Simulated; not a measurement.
# Si2SmAg2, r2SCAN +U: a self-consistent calculation at fixed positions

Program: an electronic-structure code (development build), plane waves with its own PAW datasets. The cell is strained, with displaced atoms. It was generated, and needn't be a real material.

## Input

Lengths are in Å, energies in eV and positions fractional. Keys for the starting density, mixing and convergence are left out.

```yaml
crystal:
  lattice:
    - [0.015586, 4.169536, -0.020047]
    - [4.167877, 0.015586, -0.018134]
    - [2.114981, 2.118263, -5.343081]
  symmetry: { detect: false, time_reversal: true }
  atoms:
    - { symbol: Si, position: [0.449169, 0.31558, 0.232473] }
    - { symbol: Si, position: [0.662913, 0.666028, 0.721346] }
    - { symbol: Sm, position: [0.991681, 0.013077, 0.010974] }
    - { symbol: Ag, position: [0.716006, 0.171617, 0.567996] }
    - { symbol: Ag, position: [0.227439, 0.718617, 0.509328] }
kpoints:
  mp_grid: { grid: [5, 5, 4], shift: [0.0, 0.0, 0.5] }
magnetization:
  spin_polarized: false
scf:
  occupations: { method: methfessel_paxton, width: 0.0543 }
hamiltonian:
  pseudopotentials: { kind: paw }
  xc: r2scan
  hubbard:
    projectors: all-electron-ortho-atomic
    sites: [{ species: Sm, l: f, u_eff: 5.06 }]
basis:
  ecutwfc: 500
```

## Result

- Free energy: -24737.1712 eV per cell, -4947.4342 eV per atom (its zero depends on the PAW datasets)
- Energy extrapolated to zero smearing: -24737.1712 eV per cell
- Valence electrons: 62
- k-points at the start of the run: 50
- Spin: not polarised

Electrons near each atom are the smooth valence density's integral over a sphere (radii in Å: Si 1.40, Sm 1.40, Ag 1.40). The spheres may overlap, only waves up to 11 Å⁻¹ are summed, and the values aren't ionic charges.

| Atom | Electrons |
|---|---|
| Si 1 | 3.38 |
| Si 2 | 4.49 |
| Sm 3 | 13.83 |
| Ag 4 | 18.65 |
| Ag 5 | 18.49 |

Eigenvalues of the Hubbard occupation matrices (for one spin):

- Sm 3 4f: 0.00 0.00 0.00 0.00 0.93 0.96 0.98

Long-wave Fourier components of the smooth valence density, as the integral over the cell of the density times exp(-iG·r), in electrons:

| h k l | d, Å | Re | Im |
|---|---|---|---|
| 0 0 1 | 5.324 | -18.8 | 6.89 |
| 1 0 1 | 3.895 | 4.22 | 0.61 |
| 0 1 1 | 3.892 | 8.46 | -2.24 |
| 1 0 0 | 3.870 | 6.94 | 1.42 |
| 0 1 0 | 3.870 | 13.1 | 0.48 |
| 1 1 1 | 2.959 | -13.4 | -8.13 |
| 1 -1 0 | 2.937 | -14.2 | 4.53 |
| 1 0 2 | 2.715 | 16.5 | -3.10 |
| 0 1 2 | 2.714 | 3.39 | -0.75 |
| 0 1 -1 | 2.691 | 2.90 | -4.48 |
| 1 0 -1 | 2.690 | 13.2 | 2.57 |
| 0 0 2 | 2.662 | 25.1 | -11.5 |
| 1 1 2 | 2.600 | 29.6 | -0.39 |
| 1 -1 1 | 2.572 | 26.3 | -7.83 |

This state isn't known to be the ground state. Spin polarisation was switched off, and a magnetic state may lie much lower.
